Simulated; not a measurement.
# ZnBr2, a composed functional: a self-consistent calculation at fixed positions

Program: an electronic-structure code (development build), plane waves with its own PAW datasets. The cell is a known structure type with other elements put in, then strained and with its atoms displaced. It was generated, and needn't be a real material.

## Input

Lengths are in Å, energies in eV and positions fractional. Keys for the starting density, mixing and convergence are left out.

```yaml
crystal:
  lattice:
    - [3.722332, -0.004747, 0.083889]
    - [-1.865277, 3.447488, -0.02029]
    - [0.137529, 0.040992, 6.301827]
  atoms:
    - { symbol: Zn, position: [0.965223, 0.973293, 0.030518] }
    - { symbol: Br, position: [0.350478, 0.708428, 0.23791] }
    - { symbol: Br, position: [0.720098, 0.279015, 0.771165] }
kpoints:
  mp_grid: { grid: [6, 5, 3], shift: [0.0, 0.5, 0.0] }
magnetization:
  spin_polarized: false
scf:
  occupations: { method: fermi_dirac }
  lower_state_search: "off"
hamiltonian:
  pseudopotentials: { kind: paw }
  xc:
    exchange: { pbe: { weight: 1.0, kappa: 1.076, mu: 0.1366 } }
    correlation: pbe
basis:
  ecutwfc: 420
```

## Result

- Free energy: -8762.3266 eV per cell, -2920.7755 eV per atom (its zero depends on the PAW datasets)
- Energy extrapolated to zero smearing: -8762.3266 eV per cell
- Valence electrons: 26
- k-points at the start of the run: 46
- Spin: not polarised

Electrons near each atom are the smooth valence density's integral over a sphere (radii in Å: Zn 1.40, Br 1.40). The spheres may overlap, only waves up to 11 Å⁻¹ are summed, and the values aren't ionic charges.

| Atom | Electrons |
|---|---|
| Zn 1 | 11.13 |
| Br 2 | 6.13 |
| Br 3 | 6.05 |

Long-wave Fourier components of the smooth valence density, as its integral over the cell times exp(-iG·r), in electrons:

| h k l | d, Å | Re | Im |
|---|---|---|---|
| 0 0 1 | 6.297 | 11.8 | -2.00 |
| 0 1 0 | 3.445 | 7.28 | 1.42 |
| 1 -1 0 | 3.277 | 3.52 | 1.86 |
| 1 0 0 | 3.269 | 5.93 | 2.48 |
| 0 0 2 | 3.148 | 1.95 | -2.87 |
| 0 1 1 | 3.039 | 13.9 | -0.15 |
| 0 1 -1 | 3.006 | 2.15 | 2.57 |
| 1 0 1 | 2.956 | 3.17 | 1.58 |
| 1 -1 1 | 2.947 | 10.8 | -1.96 |
| 1 -1 -1 | 2.869 | 4.49 | 2.80 |
| 1 0 -1 | 2.849 | 11.8 | 2.40 |
| 0 1 2 | 2.339 | 8.38 | -1.60 |
| 1 0 2 | 2.321 | 7.58 | -1.31 |
| 0 1 -2 | 2.309 | 5.99 | 3.74 |

This state isn't known to be the ground state.
